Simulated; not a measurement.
# Li6Pr2Sb4, r2SCAN: a self-consistent calculation at fixed positions

Program: an electronic-structure code (development build), plane waves with its own PAW datasets. The cell is a known structure type with other elements put in, at an estimated volume. It was generated, and needn't be a real material.

## Input

Lengths are in Å, energies in eV and positions fractional. Keys for the starting density, mixing and convergence are left out.

```yaml
crystal:
  lattice:
    - [4.59255987, 7.95454279, 0.0]
    - [-2.29627993, 3.97727139, 0.0]
    - [0.0, 0.0, 7.31521647]
  atoms:
    - { symbol: Li, position: [0.16665, 0.3334, 0.641] }
    - { symbol: Li, position: [0.66665, 0.3334, 0.641] }
    - { symbol: Li, position: [0.33335, 0.6666, 0.359] }
    - { symbol: Li, position: [0.83335, 0.6666, 0.359] }
    - { symbol: Li, position: [0.0, 0.0, 0.5] }
    - { symbol: Li, position: [0.5, 0.0, 0.5] }
    - { symbol: Pr, position: [0.0, 0.0, 0.0], spin: 2.0 }
    - { symbol: Pr, position: [0.5, 0.0, 0.0], spin: -2.0 }
    - { symbol: Sb, position: [0.16665, 0.3334, 0.25062] }
    - { symbol: Sb, position: [0.66665, 0.3334, 0.25062] }
    - { symbol: Sb, position: [0.33335, 0.6666, 0.74938] }
    - { symbol: Sb, position: [0.83335, 0.6666, 0.74938] }
kpoints:
  mp_grid: { grid: [3, 5, 3], shift: [0.5, 0.5, 0.5] }
magnetization:
  spin_polarized: true
scf:
  occupations: { method: fermi_dirac }
hamiltonian:
  pseudopotentials: { kind: paw }
  xc: r2scan
basis:
  ecutwfc: 500
```

## Result

- Free energy: -41136.7691 eV per cell, -3428.0641 eV per atom (its zero depends on the PAW datasets)
- Energy extrapolated to zero smearing: -41136.7330 eV per cell
- Valence electrons: 104
- k-points at the start of the run: 23
- Spin: collinear
- Total spin moment of the cell: about 0.0 μB

Electrons near each atom are the smooth valence density's integral over a sphere (radii in Å: Li 1.40, Pr 1.40, Sb 1.40). The spheres may overlap, only waves up to 11 Å⁻¹ are summed, and the values aren't ionic charges. The spin moments are the program's own, from other spheres that don't overlap.

| Atom | Electrons | Spin moment, μB |
|---|---|---|
| Li 1 | 2.77 | 0.00 |
| Li 2 | 2.77 | 0.00 |
| Li 3 | 2.77 | 0.00 |
| Li 4 | 2.77 | 0.00 |
| Li 5 | 2.50 | 0.00 |
| Li 6 | 2.50 | 0.00 |
| Pr 7 | 10.38 | 2.18 |
| Pr 8 | 10.38 | -2.18 |
| Sb 9 | 13.28 | -0.01 |
| Sb 10 | 13.28 | 0.01 |
| Sb 11 | 13.28 | 0.01 |
| Sb 12 | 13.28 | -0.01 |

Long-wave Fourier components of the smooth valence density, as its integral over the cell times exp(-iG·r), in electrons:

| h k l | d, Å | Re | Im |
|---|---|---|---|
| 0 0 1 | 7.315 | 9.69 | 0.00 |
| 2 0 0 | 3.977 | -6.61 | 0.00 |
| 0 1 0 | 3.977 | -6.63 | 0.00 |
| 2 1 0 | 3.977 | -6.61 | 0.00 |
| 0 0 2 | 3.658 | -25.0 | 0.00 |
| 2 0 1 | 3.494 | -17.3 | 0.00 |
| 2 0 -1 | 3.494 | 41.7 | 0.00 |
| 0 1 1 | 3.494 | -17.2 | 0.00 |
| 0 1 -1 | 3.494 | 41.7 | 0.00 |
| 2 1 1 | 3.494 | 41.7 | 0.00 |
| 2 1 -1 | 3.494 | -17.3 | 0.00 |
| 2 0 2 | 2.692 | 24.0 | 0.00 |
| 2 0 -2 | 2.692 | 35.5 | 0.00 |
| 0 1 2 | 2.692 | 24.0 | 0.00 |

This state isn't known to be the ground state. An open f shell has many self-consistent states, and a run often ends in a higher one.
